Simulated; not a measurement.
# MnAgO2, PBE: a self-consistent calculation at fixed positions

Program: an electronic-structure code (development build), plane waves with its own PAW datasets. The cell is a known structure type with other elements put in, at an estimated volume. It was generated, and needn't be a real material.

## Input

Lengths are in Å, energies in eV and positions fractional. Keys for the starting density, mixing and convergence are left out.

```yaml
crystal:
  lattice:
    - [2.97137897, 0.0, 0.0]
    - [-1.48568899, 2.57329066, 0.0]
    - [0.0, -1.7155238, 6.19078975]
  atoms:
    - { symbol: Mn, position: [0.5, 0.0, 0.5], spin: 4.5, spin_axis: [1.0, 0.0, 0.0] }
    - { symbol: Ag, position: [0.0, 0.0, 0.0] }
    - { symbol: O, position: [0.1155, 0.231, 0.3465] }
    - { symbol: O, position: [0.8845, 0.769, 0.6535] }
kpoints:
  mp_grid: { grid: [7, 7, 3], shift: [0.0, 0.5, 0.0] }
magnetization:
  noncollinear: true
  spin_orbit: false
  spin_spiral: { q: [0.0, 0.0, 0.0] }
scf:
  occupations: { method: fermi_dirac }
hamiltonian:
  pseudopotentials: { kind: paw }
  xc: pbe
basis:
  ecutwfc: 420
```

## Result

- Free energy: -12623.6285 eV per cell, -3155.9071 eV per atom (its zero depends on the PAW datasets)
- Energy extrapolated to zero smearing: -12623.5825 eV per cell
- Valence electrons: 46
- k-points at the start of the run: 44
- Spin: spinor wavefunctions

Electrons near each atom are the smooth valence density's integral over a sphere (radii in Å: Mn 1.40, Ag 1.40, O 0.95). The spheres may overlap, only waves up to 11 Å⁻¹ are summed, and the values aren't ionic charges. The spin moments are the program's own, under a smooth weight round each atom that overlaps its neighbours', so an atom can show some of a neighbour's spin and they needn't add up to the total. Each is in the spiral's frame at its atom.

| Atom | Electrons | Spin moment (x, y, z), μB |
|---|---|---|
| Mn 1 | 15.42 | 2.31, 0.00, 0.00 |
| Ag 2 | 18.08 | 0.00, 0.00, 0.00 |
| O 3 | 5.71 | 0.32, 0.00, 0.00 |
| O 4 | 5.71 | 0.32, 0.00, 0.00 |

Long-wave Fourier components of the smooth valence density, as its integral over the cell times exp(-iG·r), in electrons:

| h k l | d, Å | Re | Im |
|---|---|---|---|
| 0 0 1 | 6.191 | -2.79 | 0.00 |
| 0 0 2 | 3.095 | 20.2 | 0.00 |
| 0 1 -1 | 2.549 | 7.63 | 0.00 |
| 1 -1 0 | 2.549 | 7.63 | 0.00 |
| 1 0 0 | 2.549 | 7.63 | 0.00 |
| 0 1 0 | 2.480 | 20.7 | 0.00 |
| 1 -1 1 | 2.480 | 20.7 | 0.00 |
| 1 0 -1 | 2.480 | 20.7 | 0.00 |
| 0 1 -2 | 2.251 | 11.3 | 0.00 |
| 1 0 1 | 2.251 | 11.3 | 0.00 |
| 1 -1 -1 | 2.251 | 11.3 | 0.00 |
| 0 1 1 | 2.115 | -4.59 | 0.00 |
| 1 -1 2 | 2.115 | -4.59 | 0.00 |
| 1 0 -2 | 2.115 | -4.59 | 0.00 |

This state isn't known to be the ground state.
